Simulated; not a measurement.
# O4Na2Co2, a composed functional: a self-consistent calculation at fixed positions

Program: an electronic-structure code (development build), plane waves with its own PAW datasets. The cell is a known structure type with other elements put in, at an estimated volume. It was generated, and needn't be a real material.

## Input

Lengths are in Å, energies in eV and positions fractional. Keys for the starting density, mixing and convergence are left out.

```yaml
crystal:
  lattice:
    - [-0.565609, 1.419607, -5.276609]
    - [2.794541, -1.419607, 0.0]
    - [0.565609, 4.258821, 5.276609]
  atoms:
    - { symbol: O, position: [0.344, 0.761, 0.139], spin: 0.0 }
    - { symbol: O, position: [0.844, 0.761, 0.639], spin: 0.0 }
    - { symbol: O, position: [0.156, 0.239, 0.361], spin: 0.0 }
    - { symbol: O, position: [0.656, 0.239, 0.861], spin: 0.0 }
    - { symbol: Na, position: [0.25, 0.5, 0.75], spin: 0.0 }
    - { symbol: Na, position: [0.75, 0.5, 0.25], spin: 0.0 }
    - { symbol: Co, position: [0.0, 0.0, 0.0], spin: 3.0 }
    - { symbol: Co, position: [0.5, 0.0, 0.5], spin: 3.0 }
kpoints:
  mp_grid: { grid: [5, 6, 4], shift: [0.0, 0.0, 0.5] }
magnetization:
  spin_polarized: true
scf:
  occupations: { method: fermi_dirac, width: 0.0193 }
hamiltonian:
  pseudopotentials: { kind: paw }
  xc: { exchange: r2scan, correlation: pbe }
basis:
  ecutwfc: 500
```

## Result

- Free energy: -15514.9373 eV per cell, -1939.3672 eV per atom (its zero depends on the PAW datasets)
- Energy extrapolated to zero smearing: -15514.9373 eV per cell
- Valence electrons: 76
- k-points at the start of the run: 60 (the crystal's symmetry wasn't imposed)
- Spin: collinear
- Total spin moment of the cell: about 0.0 μB

Electrons near each atom are the smooth valence density's integral over a sphere (radii in Å: O 0.95, Na 1.40, Co 1.39). The spheres may overlap, only waves up to 11 Å⁻¹ are summed, and the values aren't ionic charges. The spin moments are the program's own, from other spheres that don't overlap.

| Atom | Electrons | Spin moment, μB |
|---|---|---|
| O 1 | 5.69 | 0.01 |
| O 2 | 5.69 | 0.00 |
| O 3 | 5.69 | 0.00 |
| O 4 | 5.69 | 0.01 |
| Na 5 | 8.57 | 0.00 |
| Na 6 | 8.57 | 0.00 |
| Co 7 | 16.96 | 0.00 |
| Co 8 | 16.96 | -0.03 |

Long-wave Fourier components of the smooth valence density, as the integral over the cell of the density times exp(-iG·r), in electrons:

| h k l | d, Å | Re | Im |
|---|---|---|---|
| 1 0 -1 | 5.277 | 20.4 | 0.00 |
| 0 1 0 | 2.779 | 12.1 | 0.00 |
| 2 0 -2 | 2.638 | 21.8 | 0.00 |
| 1 -1 -1 | 2.574 | 20.2 | 0.00 |
| 0 0 2 | 2.486 | 7.39 | 0.00 |
| 1 -1 1 | 2.486 | 7.37 | 0.00 |
| 0 1 -2 | 2.432 | 19.0 | 0.00 |
| 1 0 1 | 2.432 | 19.0 | 0.00 |
| 1 1 -1 | 2.357 | 48.0 | 0.00 |
| 1 0 -3 | 2.102 | 42.5 | 0.00 |
| 2 -1 0 | 2.102 | 42.5 | 0.00 |
| 2 -1 -2 | 2.024 | 1.33 | 0.00 |
| 1 1 -3 | 2.007 | 3.97 | 0.00 |
| 2 0 0 | 2.007 | 3.94 | 0.00 |

This state isn't known to be the ground state.
